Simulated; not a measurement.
# Ca2C2O6, r2SCAN: a self-consistent calculation at fixed positions

Program: an electronic-structure code (development build), plane waves with its own PAW datasets. The cell matches entry 9000969 of the Crystallography Open Database, at 0.991 times its volume per atom.

## Input

Lengths are in Å, energies in eV and positions fractional. Keys for the starting density, mixing and convergence are left out.

```yaml
crystal:
  lattice:
    - [2.48180831, 1.43286789, 5.80385181]
    - [-2.48180831, 1.43286789, 5.80385181]
    - [0.0, -2.86574575, 5.80385181]
  atoms:
    - { symbol: Ca, position: [0.0, 0.0, 0.0] }
    - { symbol: Ca, position: [0.5, 0.5, 0.5] }
    - { symbol: C, position: [0.25, 0.25, 0.25] }
    - { symbol: C, position: [0.75, 0.75, 0.75] }
    - { symbol: O, position: [0.5028, 0.9972, 0.25] }
    - { symbol: O, position: [0.25, 0.5028, 0.9972] }
    - { symbol: O, position: [0.9972, 0.25, 0.5028] }
    - { symbol: O, position: [0.4972, 0.0028, 0.75] }
    - { symbol: O, position: [0.75, 0.4972, 0.0028] }
    - { symbol: O, position: [0.0028, 0.75, 0.4972] }
kpoints:
  mp_grid: { grid: [4, 4, 4], shift: [0.0, 0.0, 0.0] }
magnetization:
  spin_polarized: false
scf:
  occupations: { method: gaussian, width: 0.2023 }
  lower_state_search: "off"
hamiltonian:
  pseudopotentials: { kind: paw }
  xc: r2scan
basis:
  ecutwfc: 500
```

## Result

- Free energy: -7566.6773 eV per cell, -756.6677 eV per atom (its zero depends on the PAW datasets)
- Energy extrapolated to zero smearing: -7566.6773 eV per cell
- Valence electrons: 64
- k-points at the start of the run: 13
- Spin: not polarised

Electrons near each atom are the smooth valence density's integral over a sphere (radii in Å: Ca 1.40, C 1.06, O 0.95). The spheres may overlap, only waves up to 11 Å⁻¹ are summed, and the values aren't ionic charges.

| Atom | Electrons |
|---|---|
| Ca 1 | 8.47 |
| Ca 2 | 8.47 |
| C 3 | 6.35 |
| C 4 | 6.35 |
| O 5 | 6.06 |
| O 6 | 6.06 |
| O 7 | 6.06 |
| O 8 | 6.06 |
| O 9 | 6.06 |
| O 10 | 6.06 |

Long-wave Fourier components of the smooth valence density, as its integral over the cell times exp(-iG·r), in electrons:

| h k l | d, Å | Re | Im |
|---|---|---|---|
| 0 1 1 | 3.854 | -1.41 | 0.00 |
| 1 1 0 | 3.854 | -1.41 | 0.00 |
| 1 0 1 | 3.854 | -1.41 | 0.00 |
| 1 2 1 | 3.059 | 24.2 | 0.00 |
| 1 1 2 | 3.059 | 24.2 | 0.00 |
| 2 1 1 | 3.059 | 24.2 | 0.00 |
| 2 2 2 | 2.902 | -19.7 | 0.00 |
| 0 1 -1 | 2.482 | 4.33 | 0.00 |
| 1 0 -1 | 2.482 | 4.33 | 0.00 |
| 1 -1 0 | 2.482 | 4.33 | 0.00 |
| 0 2 1 | 2.282 | 14.7 | 0.00 |
| 1 2 0 | 2.282 | -14.7 | 0.00 |
| 0 1 2 | 2.282 | -14.7 | 0.00 |
| 2 1 0 | 2.282 | 14.7 | 0.00 |

This state isn't known to be the ground state.
